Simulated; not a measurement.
# Br2F8Rb2, r2SCAN: a self-consistent calculation at fixed positions

Program: an electronic-structure code (development build), plane waves with its own PAW datasets. The cell is strained, with displaced atoms. It was generated, and needn't be a real material.

## Input

Lengths are in Å, energies in eV and positions fractional. Keys for the starting density, mixing and convergence are left out.

```yaml
crystal:
  lattice:
    - [-0.071739, 6.110961, 0.124594]
    - [6.259864, -0.071739, 0.072976]
    - [3.028056, 2.906916, -5.714787]
  atoms:
    - { symbol: Br, position: [0.483465, 0.991115, 0.005479] }
    - { symbol: Br, position: [0.982612, 0.47107, 0.021311] }
    - { symbol: F, position: [0.756339, 0.244611, 0.7885] }
    - { symbol: F, position: [0.264274, 0.448109, 0.744507] }
    - { symbol: F, position: [0.487586, 0.971761, 0.753469] }
    - { symbol: F, position: [0.944453, 0.769718, 0.767783] }
    - { symbol: F, position: [0.712959, 0.552573, 0.247147] }
    - { symbol: F, position: [0.24716, 0.777281, 0.221242] }
    - { symbol: F, position: [0.047142, 0.246125, 0.231903] }
    - { symbol: F, position: [0.511609, 0.057089, 0.241704] }
    - { symbol: Rb, position: [0.973505, 0.996843, 0.986571] }
    - { symbol: Rb, position: [0.5061, 0.491437, 0.013679] }
kpoints:
  mp_grid: { grid: [4, 3, 3], shift: [0.5, 0.0, 0.0] }
magnetization:
  spin_polarized: false
scf:
  occupations: { method: gaussian, width: 0.0609 }
  lower_state_search: "off"
hamiltonian:
  pseudopotentials: { kind: paw }
  xc: r2scan
basis:
  ecutwfc: 500
```

## Result

- Free energy: -18612.9299 eV per cell, -1551.0775 eV per atom (its zero depends on the PAW datasets)
- Energy extrapolated to zero smearing: -18612.9299 eV per cell
- Valence electrons: 88
- k-points at the start of the run: 18
- Spin: not polarised

Electrons near each atom are the smooth valence density's integral over a sphere (radii in Å: Br 1.40, F 0.96, Rb 1.40). The spheres may overlap, only waves up to 11 Å⁻¹ are summed, and the values aren't ionic charges.

| Atom | Electrons |
|---|---|
| Br 1 | 7.63 |
| Br 2 | 6.44 |
| F 3 | 6.76 |
| F 4 | 6.59 |
| F 5 | 6.72 |
| F 6 | 6.66 |
| F 7 | 6.63 |
| F 8 | 6.85 |
| F 9 | 6.73 |
| F 10 | 6.71 |
| Rb 11 | 7.59 |
| Rb 12 | 7.58 |

Long-wave Fourier components of the smooth valence density, as its integral over the cell times exp(-iG·r), in electrons:

| h k l | d, Å | Re | Im |
|---|---|---|---|
| 0 0 1 | 5.809 | 28.7 | -0.72 |
| 0 1 0 | 5.564 | 2.62 | -2.09 |
| 1 0 0 | 5.497 | -2.55 | 1.68 |
| 0 1 1 | 5.455 | 1.43 | 0.39 |
| 1 0 1 | 5.318 | -2.16 | 3.95 |
| 1 -1 0 | 4.423 | -10.5 | -0.76 |
| 1 1 1 | 4.319 | -15.7 | -1.20 |
| 1 1 0 | 3.543 | -0.65 | -0.31 |
| 1 -1 -1 | 3.540 | 4.57 | -0.38 |
| 1 -1 1 | 3.498 | -2.33 | 0.30 |
| 1 1 2 | 3.394 | 5.84 | 1.60 |
| 1 0 -1 | 3.331 | 3.37 | 0.23 |
| 0 1 -1 | 3.328 | 0.55 | -2.05 |
| 0 1 2 | 3.259 | -0.25 | 2.53 |

This state isn't known to be the ground state.
